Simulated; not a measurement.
# Tb2Zn4, r2SCAN: a self-consistent calculation at fixed positions

Program: an electronic-structure code (development build), plane waves with its own PAW datasets. The cell is a known structure type with other elements put in, at an estimated volume. It was generated, and needn't be a real material.

## Input

Lengths are in Å, energies in eV and positions fractional. Keys for the starting density, mixing and convergence are left out.

```yaml
crystal:
  lattice:
    - [0.0, 3.950009, 3.950009]
    - [3.950009, 0.0, 3.950009]
    - [3.950009, 3.950009, 0.0]
  atoms:
    - { symbol: Tb, position: [0.0, 0.0, 0.0] }
    - { symbol: Tb, position: [0.25, 0.25, 0.25] }
    - { symbol: Zn, position: [0.625, 0.625, 0.625] }
    - { symbol: Zn, position: [0.125, 0.625, 0.625] }
    - { symbol: Zn, position: [0.625, 0.625, 0.125] }
    - { symbol: Zn, position: [0.625, 0.125, 0.625] }
kpoints:
  mp_grid: { grid: [4, 4, 4], shift: [0.0, 0.0, 0.0] }
magnetization:
  spin_polarized: false
scf:
  occupations: { method: fermi_dirac }
hamiltonian:
  pseudopotentials: { kind: paw }
  xc: r2scan
basis:
  ecutwfc: 500
```

## Result

- Free energy: -33207.4311 eV per cell, -5534.5719 eV per atom (its zero depends on the PAW datasets)
- Energy extrapolated to zero smearing: -33207.2768 eV per cell
- Valence electrons: 86
- k-points at the start of the run: 36 (the crystal's symmetry wasn't imposed)
- Spin: not polarised

Electrons near each atom are the smooth valence density's integral over a sphere (radii in Å: Tb 1.40, Zn 1.40). The spheres may overlap, only waves up to 11 Å⁻¹ are summed, and the values aren't ionic charges.

| Atom | Electrons |
|---|---|
| Tb 1 | 16.80 |
| Tb 2 | 16.80 |
| Zn 3 | 11.20 |
| Zn 4 | 11.20 |
| Zn 5 | 11.20 |
| Zn 6 | 11.20 |

Long-wave Fourier components of the smooth valence density, as the integral over the cell of the density times exp(-iG·r), in electrons:

| h k l | d, Å | Re | Im |
|---|---|---|---|
| 0 1 0 | 4.561 | 0.47 | -0.47 |
| 1 0 0 | 4.561 | 0.47 | -0.47 |
| 1 1 1 | 4.561 | 0.47 | 0.47 |
| 0 0 1 | 4.561 | 0.47 | -0.47 |
| 1 -1 0 | 2.793 | 21.8 | 0.00 |
| 1 2 1 | 2.793 | 21.8 | 0.00 |
| 2 1 1 | 2.793 | 21.8 | 0.00 |
| 0 1 -1 | 2.793 | 21.8 | 0.00 |
| 1 0 -1 | 2.793 | 21.8 | 0.00 |
| 1 1 2 | 2.793 | 21.8 | 0.00 |
| 0 2 1 | 2.382 | 19.8 | 19.8 |
| 1 2 0 | 2.382 | 19.8 | 19.8 |
| 1 -1 1 | 2.382 | 19.8 | -19.8 |
| 1 -1 -1 | 2.382 | 19.8 | 19.8 |

This state isn't known to be the ground state. Spin polarisation was switched off, and a magnetic state may lie much lower.
